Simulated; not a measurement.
# Sc2Fe4, PBE: a self-consistent calculation at fixed positions

Program: an electronic-structure code (development build), plane waves with its own PAW datasets. The cell is strained, with displaced atoms. It was generated, and needn't be a real material.

## Input

Lengths are in Å, energies in eV and positions fractional. Keys for the starting density, mixing and convergence are left out.

```yaml
crystal:
  lattice:
    - [0.003785, 3.496586, 3.461511]
    - [3.461861, 0.010801, 3.454495]
    - [3.474402, 3.502111, -0.00174]
  atoms:
    - { symbol: Sc, position: [0.007638, 0.992869, 0.988653] }
    - { symbol: Sc, position: [0.248026, 0.25667, 0.245365] }
    - { symbol: Fe, position: [0.624721, 0.628186, 0.619208] }
    - { symbol: Fe, position: [0.128083, 0.613962, 0.633157] }
    - { symbol: Fe, position: [0.617092, 0.634559, 0.116476] }
    - { symbol: Fe, position: [0.627135, 0.116986, 0.617057] }
kpoints:
  mp_grid: { grid: [5, 5, 5], shift: [0.5, 0.5, 0.5] }
magnetization:
  spin_polarized: false
scf:
  occupations: { method: fermi_dirac }
  lower_state_search: "off"
hamiltonian:
  pseudopotentials: { kind: paw }
  xc: pbe
basis:
  ecutwfc: 420
```

## Result

- Free energy: -22194.5139 eV per cell, -3699.0857 eV per atom (its zero depends on the PAW datasets)
- Energy extrapolated to zero smearing: -22194.3256 eV per cell
- Valence electrons: 86
- k-points at the start of the run: 63
- Spin: not polarised

Electrons near each atom are the smooth valence density's integral over a sphere (radii in Å: Sc 1.40, Fe 1.40). The spheres may overlap, only waves up to 11 Å⁻¹ are summed, and the values aren't ionic charges.

| Atom | Electrons |
|---|---|
| Sc 1 | 9.70 |
| Sc 2 | 9.69 |
| Fe 3 | 16.03 |
| Fe 4 | 16.02 |
| Fe 5 | 16.02 |
| Fe 6 | 16.02 |

Long-wave Fourier components of the smooth valence density, as the integral over the cell of the density times exp(-iG·r), in electrons:

| h k l | d, Å | Re | Im |
|---|---|---|---|
| 0 0 1 | 4.018 | -10.3 | 11.5 |
| 1 1 1 | 4.015 | -9.69 | -11.2 |
| 1 0 0 | 4.009 | -11.2 | 9.82 |
| 0 1 0 | 3.998 | -10.5 | 11.6 |
| 1 0 1 | 3.494 | 0.53 | -0.21 |
| 0 1 1 | 3.466 | -0.78 | 0.86 |
| 1 1 0 | 3.459 | -1.43 | 0.16 |
| 1 1 2 | 2.466 | 10.3 | 0.20 |
| 2 1 1 | 2.460 | 10.3 | 1.84 |
| 0 1 -1 | 2.456 | 10.3 | 1.26 |
| 1 -1 0 | 2.455 | 10.3 | 2.65 |
| 1 0 -1 | 2.451 | 10.3 | -1.95 |
| 1 2 1 | 2.445 | 10.4 | -0.48 |
| 2 1 2 | 2.107 | 17.0 | -16.3 |

This state isn't known to be the ground state. Spin polarisation was switched off, and a magnetic state may lie much lower.
